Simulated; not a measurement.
# SnCl6Mn, PBE: a self-consistent calculation at fixed positions

Program: an electronic-structure code (development build), plane waves with its own PAW datasets. The cell is a crystal's, with a point defect. It was generated, and needn't be a real material.

## Input

Lengths are in Å, energies in eV and positions fractional. Keys for the starting density, mixing and convergence are left out.

```yaml
crystal:
  lattice:
    - [3.338006, 5.799164, -0.088774]
    - [-3.276825, 5.763841, 0.041564]
    - [-0.133916, -3.878075, 5.543022]
  atoms:
    - { symbol: Sn, position: [0.964416, 0.047434, 0.001358] }
    - { symbol: Cl, position: [0.516823, 0.492801, 0.515625] }
    - { symbol: Cl, position: [0.419682, 0.841288, 0.273938] }
    - { symbol: Cl, position: [0.022601, 0.393156, 0.242007] }
    - { symbol: Mn, position: [0.766508, 0.057281, 0.257686] }
    - { symbol: Cl, position: [0.622108, 0.193569, 0.777391] }
    - { symbol: Cl, position: [0.985851, 0.563238, 0.779006] }
    - { symbol: Cl, position: [0.17802, 0.977222, 0.726148] }
kpoints:
  mp_grid: { grid: [4, 4, 3], shift: [0.0, 0.0, 0.5] }
magnetization:
  spin_polarized: false
scf:
  occupations: { method: fermi_dirac }
  lower_state_search: "off"
hamiltonian:
  pseudopotentials: { kind: paw }
  xc: pbe
basis:
  ecutwfc: 420
```

## Result

- Free energy: -16396.9317 eV per cell, -2049.6165 eV per atom (its zero depends on the PAW datasets)
- Energy extrapolated to zero smearing: -16396.6696 eV per cell
- Valence electrons: 71
- k-points at the start of the run: 26
- Spin: not polarised

Electrons near each atom are the smooth valence density's integral over a sphere (radii in Å: Sn 1.40, Cl 1.28, Mn 1.40). The spheres may overlap, only waves up to 11 Å⁻¹ are summed, and the values aren't ionic charges.

| Atom | Electrons |
|---|---|
| Sn 1 | 12.79 |
| Cl 2 | 6.00 |
| Cl 3 | 6.10 |
| Cl 4 | 6.32 |
| Mn 5 | 13.66 |
| Cl 6 | 6.46 |
| Cl 7 | 6.06 |
| Cl 8 | 6.11 |

Long-wave Fourier components of the smooth valence density, as its integral over the cell times exp(-iG·r), in electrons:

| h k l | d, Å | Re | Im |
|---|---|---|---|
| 0 0 1 | 5.524 | 5.71 | -6.99 |
| 1 1 -1 | 5.472 | 3.30 | 1.62 |
| 0 1 0 | 5.453 | 18.2 | -9.23 |
| 1 0 0 | 5.380 | 11.4 | 11.7 |
| 1 0 -1 | 4.821 | 7.03 | 1.73 |
| 1 1 0 | 4.723 | 16.7 | 4.03 |
| 0 1 -1 | 4.637 | 14.0 | 4.65 |
| 0 1 1 | 3.404 | 8.85 | -11.4 |
| 1 1 -2 | 3.380 | 14.2 | -4.33 |
| 2 1 -1 | 3.345 | 0.04 | -4.33 |
| 1 2 -1 | 3.315 | -2.22 | 0.53 |
| 1 -1 0 | 3.305 | -3.41 | 11.8 |
| 1 0 1 | 3.304 | 21.8 | 3.12 |
| 1 0 -2 | 2.923 | 2.93 | -4.63 |

This state isn't known to be the ground state.
